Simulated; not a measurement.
# Cs7F7, r2SCAN: a self-consistent calculation at fixed positions

Program: an electronic-structure code (development build), plane waves with its own PAW datasets. The cell is a slab in vacuum. It was generated, and needn't be a real material.

## Input

Lengths are in Å, energies in eV and positions fractional. Keys for the starting density, mixing and convergence are left out.

```yaml
crystal:
  lattice:
    - [4.236159, 0.0, 0.0]
    - [2.1807, -3.644492, 0.0]
    - [0.0, 0.0, 39.43239537]
  atoms:
    - { symbol: Cs, position: [0.070277, 0.08899, 0.21555881] }
    - { symbol: Cs, position: [0.411174, 0.437034, 0.30275346] }
    - { symbol: Cs, position: [0.633872, 0.800821, 0.39612294] }
    - { symbol: Cs, position: [0.954675, 0.124256, 0.47490362] }
    - { symbol: Cs, position: [0.274732, 0.438545, 0.57220792] }
    - { symbol: Cs, position: [0.513956, 0.811043, 0.65343642] }
    - { symbol: Cs, position: [0.815111, 0.212157, 0.73795316] }
    - { symbol: F, position: [0.721825, 0.74386, 0.2613252] }
    - { symbol: F, position: [0.034271, 0.051126, 0.34966624] }
    - { symbol: F, position: [0.316905, 0.463586, 0.43724028] }
    - { symbol: F, position: [0.673054, 0.74147, 0.52683411] }
    - { symbol: F, position: [0.894556, 0.169896, 0.60551087] }
    - { symbol: F, position: [0.183661, 0.46547, 0.69967374] }
    - { symbol: F, position: [0.525954, 0.788963, 0.7844412] }
kpoints:
  mp_grid: { grid: [5, 5, 1], shift: [0.0, 0.5, 0.0] }
magnetization:
  spin_polarized: false
scf:
  occupations: { method: fermi_dirac }
  lower_state_search: "off"
hamiltonian:
  pseudopotentials: { kind: paw }
  xc: r2scan
efield:
  axis: 3
  dipole_correction: true
basis:
  ecutwfc: 500
```

## Result

- Free energy: -45484.9616 eV per cell, -3248.9258 eV per atom (its zero depends on the PAW datasets)
- Energy extrapolated to zero smearing: -45484.8672 eV per cell
- Valence electrons: 112
- k-points at the start of the run: 13
- Spin: not polarised

Electrons near each atom are the smooth valence density's integral over a sphere (radii in Å: Cs 1.40, F 0.96). The spheres may overlap, only waves up to 11 Å⁻¹ are summed, and the values aren't ionic charges.

| Atom | Electrons |
|---|---|
| Cs 1 | 6.68 |
| Cs 2 | 6.70 |
| Cs 3 | 6.70 |
| Cs 4 | 6.70 |
| Cs 5 | 6.73 |
| Cs 6 | 6.69 |
| Cs 7 | 6.70 |
| F 8 | 6.70 |
| F 9 | 6.70 |
| F 10 | 6.72 |
| F 11 | 6.68 |
| F 12 | 6.73 |
| F 13 | 6.71 |
| F 14 | 6.52 |

Long-wave Fourier components of the smooth valence density, as its integral over the cell times exp(-iG·r), in electrons:

| h k l | d, Å | Re | Im |
|---|---|---|---|
| 0 0 1 | 39.432 | -54.8 | -0.16 |
| 0 0 2 | 19.716 | -18.3 | -1.17 |
| 0 0 3 | 13.144 | 9.49 | 0.17 |
| 0 0 4 | 9.858 | 13.1 | 1.27 |
| 0 0 5 | 7.886 | 4.03 | -0.68 |
| 0 0 6 | 6.572 | -12.5 | 0.86 |
| 0 0 7 | 5.633 | 0.23 | -1.62 |
| 0 0 8 | 4.929 | -1.45 | 2.81 |
| 0 0 9 | 4.381 | 5.43 | -4.69 |
| 0 0 10 | 3.943 | 2.37 | -0.28 |
| 1 1 0 | 3.690 | 0.61 | -8.69 |
| 1 1 1 | 3.674 | 0.02 | -3.92 |
| 1 1 -1 | 3.674 | -3.28 | 1.13 |
| 0 1 0 | 3.644 | 0.29 | 3.55 |

This state isn't known to be the ground state.
